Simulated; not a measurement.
# F6Rb2KCr, a composed functional: a self-consistent calculation at fixed positions

Program: an electronic-structure code (development build), plane waves with its own PAW datasets. The cell is strained, with displaced atoms. It was generated, and needn't be a real material.

## Input

Lengths are in Å, energies in eV and positions fractional. Keys for the starting density, mixing and convergence are left out.

```yaml
crystal:
  lattice:
    - [0.049858, 4.531654, 4.546117]
    - [4.516755, 0.036963, 4.559011]
    - [4.504415, 4.532208, 0.049304]
  atoms:
    - { symbol: F, position: [0.806646, 0.191471, 0.220474] }
    - { symbol: F, position: [0.218027, 0.767708, 0.195645] }
    - { symbol: F, position: [0.267262, 0.75392, 0.785613] }
    - { symbol: F, position: [0.802516, 0.229256, 0.761978] }
    - { symbol: F, position: [0.228641, 0.196519, 0.83651] }
    - { symbol: F, position: [0.783331, 0.804627, 0.199182] }
    - { symbol: Rb, position: [0.241247, 0.290664, 0.243596] }
    - { symbol: Rb, position: [0.770274, 0.754349, 0.765529] }
    - { symbol: K, position: [0.470789, 0.481128, 0.534469] }
    - { symbol: Cr, position: [0.990813, 0.005258, 0.011768] }
kpoints:
  mp_grid: { grid: [4, 4, 4], shift: [0.0, 0.5, 0.5] }
magnetization:
  spin_polarized: false
scf:
  occupations: { method: fermi_dirac }
  lower_state_search: "off"
hamiltonian:
  pseudopotentials: { kind: paw }
  xc: { exchange: r2scan, correlation: pbe }
basis:
  ecutwfc: 500
```

## Result

- Free energy: -16348.9743 eV per cell, -1634.8974 eV per atom (its zero depends on the PAW datasets)
- Energy extrapolated to zero smearing: -16348.7693 eV per cell
- Valence electrons: 83
- k-points at the start of the run: 32
- Spin: not polarised

Electrons near each atom are the smooth valence density's integral over a sphere (radii in Å: F 0.96, Rb 1.40, K 1.40, Cr 1.40). The spheres may overlap, only waves up to 11 Å⁻¹ are summed, and the values aren't ionic charges.

| Atom | Electrons |
|---|---|
| F 1 | 6.80 |
| F 2 | 6.77 |
| F 3 | 6.74 |
| F 4 | 6.74 |
| F 5 | 6.76 |
| F 6 | 6.77 |
| Rb 7 | 7.46 |
| Rb 8 | 7.45 |
| K 9 | 7.91 |
| Cr 10 | 14.40 |

Long-wave Fourier components of the smooth valence density, as its integral over the cell times exp(-iG·r), in electrons:

| h k l | d, Å | Re | Im |
|---|---|---|---|
| 1 1 1 | 5.259 | 13.3 | -1.06 |
| 0 1 0 | 5.202 | 11.7 | -0.53 |
| 0 0 1 | 5.183 | 16.6 | 0.43 |
| 1 0 0 | 5.182 | 13.2 | -1.44 |
| 1 1 0 | 4.527 | 19.9 | 3.38 |
| 1 0 1 | 4.513 | 19.2 | -5.49 |
| 0 1 1 | 4.485 | 19.5 | -1.24 |
| 2 1 1 | 3.209 | 14.0 | -2.14 |
| 1 2 1 | 3.208 | 13.8 | -1.08 |
| 1 1 2 | 3.195 | 14.3 | -7.83 |
| 0 1 -1 | 3.184 | 15.6 | 3.77 |
| 1 -1 0 | 3.168 | 14.2 | 6.81 |
| 1 0 -1 | 3.165 | 14.5 | 2.59 |
| 2 2 1 | 2.745 | 7.37 | -1.27 |

This state isn't known to be the ground state.
